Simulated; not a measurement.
# Sr4Sn2S8, a composed functional: a self-consistent calculation at fixed positions

Program: an electronic-structure code (development build), plane waves with its own PAW datasets. The cell matches entry 1536641 of the Crystallography Open Database, at 0.970 times its volume per atom.

## Input

Lengths are in Å, energies in eV and positions fractional. Keys for the starting density, mixing and convergence are left out.

```yaml
crystal:
  lattice:
    - [-9.87509549, 0.0, 0.0]
    - [0.0, -5.10284202, 3.58460918]
    - [0.0, 5.10284202, 3.58460918]
  atoms:
    - { symbol: Sr, position: [0.0, 0.20747, 0.20747] }
    - { symbol: Sr, position: [0.5, 0.20747, 0.20747] }
    - { symbol: Sr, position: [0.75, 0.47938, 0.85786] }
    - { symbol: Sr, position: [0.25, 0.85786, 0.47938] }
    - { symbol: Sn, position: [0.75, 0.90394, 0.45694] }
    - { symbol: Sn, position: [0.25, 0.45694, 0.90394] }
    - { symbol: S, position: [0.9438, 0.09856, 0.64564] }
    - { symbol: S, position: [0.0562, 0.64564, 0.09856] }
    - { symbol: S, position: [0.5562, 0.09856, 0.64564] }
    - { symbol: S, position: [0.4438, 0.64564, 0.09856] }
    - { symbol: S, position: [0.75, 0.5092, 0.3848] }
    - { symbol: S, position: [0.25, 0.3848, 0.5092] }
    - { symbol: S, position: [0.75, 0.9522, 0.0936] }
    - { symbol: S, position: [0.25, 0.0936, 0.9522] }
kpoints:
  mp_grid: { grid: [2, 3, 3], shift: [0.0, 0.0, 0.0] }
magnetization:
  spin_polarized: false
scf:
  occupations: { method: fermi_dirac }
  lower_state_search: "off"
hamiltonian:
  pseudopotentials: { kind: paw }
  xc:
    exchange: { pbe: { weight: 1.0, kappa: 0.925, mu: 0.2539 } }
    correlation: pbe
basis:
  ecutwfc: 420
```

## Result

- Free energy: -33674.7650 eV per cell, -2405.3404 eV per atom (its zero depends on the PAW datasets)
- Energy extrapolated to zero smearing: -33674.7650 eV per cell
- Valence electrons: 116
- k-points at the start of the run: 8
- Spin: not polarised

Electrons near each atom are the smooth valence density's integral over a sphere (radii in Å: Sr 1.40, Sn 1.40, S 1.32). The spheres may overlap, only waves up to 11 Å⁻¹ are summed, and the values aren't ionic charges.

| Atom | Electrons |
|---|---|
| Sr 1 | 8.04 |
| Sr 2 | 8.04 |
| Sr 3 | 8.03 |
| Sr 4 | 8.03 |
| Sn 5 | 12.53 |
| Sn 6 | 12.53 |
| S 7 | 5.39 |
| S 8 | 5.39 |
| S 9 | 5.39 |
| S 10 | 5.39 |
| S 11 | 5.43 |
| S 12 | 5.43 |
| S 13 | 5.47 |
| S 14 | 5.47 |

Long-wave Fourier components of the smooth valence density, as its integral over the cell times exp(-iG·r), in electrons:

| h k l | d, Å | Re | Im |
|---|---|---|---|
| 0 0 1 | 5.866 | 1.89 | -8.57 |
| 0 1 0 | 5.866 | 1.89 | -8.57 |
| 0 1 -1 | 5.103 | -22.3 | 0.00 |
| 1 0 1 | 5.044 | 5.60 | -12.2 |
| 1 0 -1 | 5.044 | -5.60 | -12.2 |
| 1 1 0 | 5.044 | -5.60 | 12.2 |
| 1 -1 0 | 5.044 | 5.60 | 12.2 |
| 2 0 0 | 4.938 | -26.2 | 0.00 |
| 1 1 -1 | 4.533 | -1.36 | 0.00 |
| 1 -1 1 | 4.533 | 1.36 | 0.00 |
| 2 0 1 | 3.778 | 7.52 | -13.5 |
| 2 0 -1 | 3.778 | 7.52 | 13.5 |
| 2 1 0 | 3.778 | 7.52 | -13.5 |
| 2 -1 0 | 3.778 | 7.52 | 13.5 |

This state isn't known to be the ground state.
